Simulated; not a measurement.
# ScAg2In, r2SCAN: a self-consistent calculation at fixed positions

Program: an electronic-structure code (development build), plane waves with its own PAW datasets. The cell is a crystal's, with a point defect. It was generated, and needn't be a real material.

## Input

Lengths are in Å, energies in eV and positions fractional. Keys for the starting density, mixing and convergence are left out.

```yaml
crystal:
  lattice:
    - [-0.075174, 3.398343, 3.41621]
    - [3.338397, 0.000751, 3.340286]
    - [3.389277, 3.373298, -0.05013]
  atoms:
    - { symbol: Sc, position: [0.508884, 0.486421, 0.509035] }
    - { symbol: Ag, position: [0.012755, 0.997155, 0.002583] }
    - { symbol: Ag, position: [0.254587, 0.240945, 0.241946] }
    - { symbol: In, position: [0.753958, 0.777046, 0.736149] }
kpoints:
  mp_grid: { grid: [5, 5, 5], shift: [0.0, 0.0, 0.5] }
magnetization:
  spin_polarized: false
scf:
  occupations: { method: gaussian, width: 0.0118 }
  lower_state_search: "off"
hamiltonian:
  pseudopotentials: { kind: paw }
  xc: r2scan
basis:
  ecutwfc: 500
```

## Result

- Free energy: -22961.1942 eV per cell, -5740.2985 eV per atom (its zero depends on the PAW datasets)
- Energy extrapolated to zero smearing: -22961.1941 eV per cell
- Valence electrons: 62
- k-points at the start of the run: 63
- Spin: not polarised

Electrons near each atom are the smooth valence density's integral over a sphere (radii in Å: Sc 1.40, Ag 1.40, In 1.40). The spheres may overlap, only waves up to 11 Å⁻¹ are summed, and the values aren't ionic charges.

| Atom | Electrons |
|---|---|
| Sc 1 | 9.47 |
| Ag 2 | 18.10 |
| Ag 3 | 18.13 |
| In 4 | 11.60 |

Long-wave Fourier components of the smooth valence density, as the integral over the cell of the density times exp(-iG·r), in electrons:

| h k l | d, Å | Re | Im |
|---|---|---|---|
| 1 0 0 | 3.990 | 7.01 | -6.35 |
| 0 0 1 | 3.950 | 7.18 | -5.39 |
| 1 1 1 | 3.874 | 5.00 | 4.61 |
| 0 1 0 | 3.873 | 9.61 | -6.06 |
| 1 1 0 | 3.401 | -1.35 | 0.60 |
| 0 1 1 | 3.400 | -1.37 | -0.55 |
| 1 0 1 | 3.385 | -1.57 | -2.93 |
| 1 0 -1 | 2.450 | 32.4 | -2.20 |
| 2 1 1 | 2.408 | 31.7 | -2.34 |
| 1 -1 0 | 2.407 | 31.7 | -1.75 |
| 0 1 -1 | 2.391 | 31.4 | -0.39 |
| 1 1 2 | 2.390 | 31.5 | -0.19 |
| 1 2 1 | 2.361 | 30.9 | -0.56 |
| 2 1 0 | 2.077 | 3.27 | 2.78 |

This state isn't known to be the ground state.
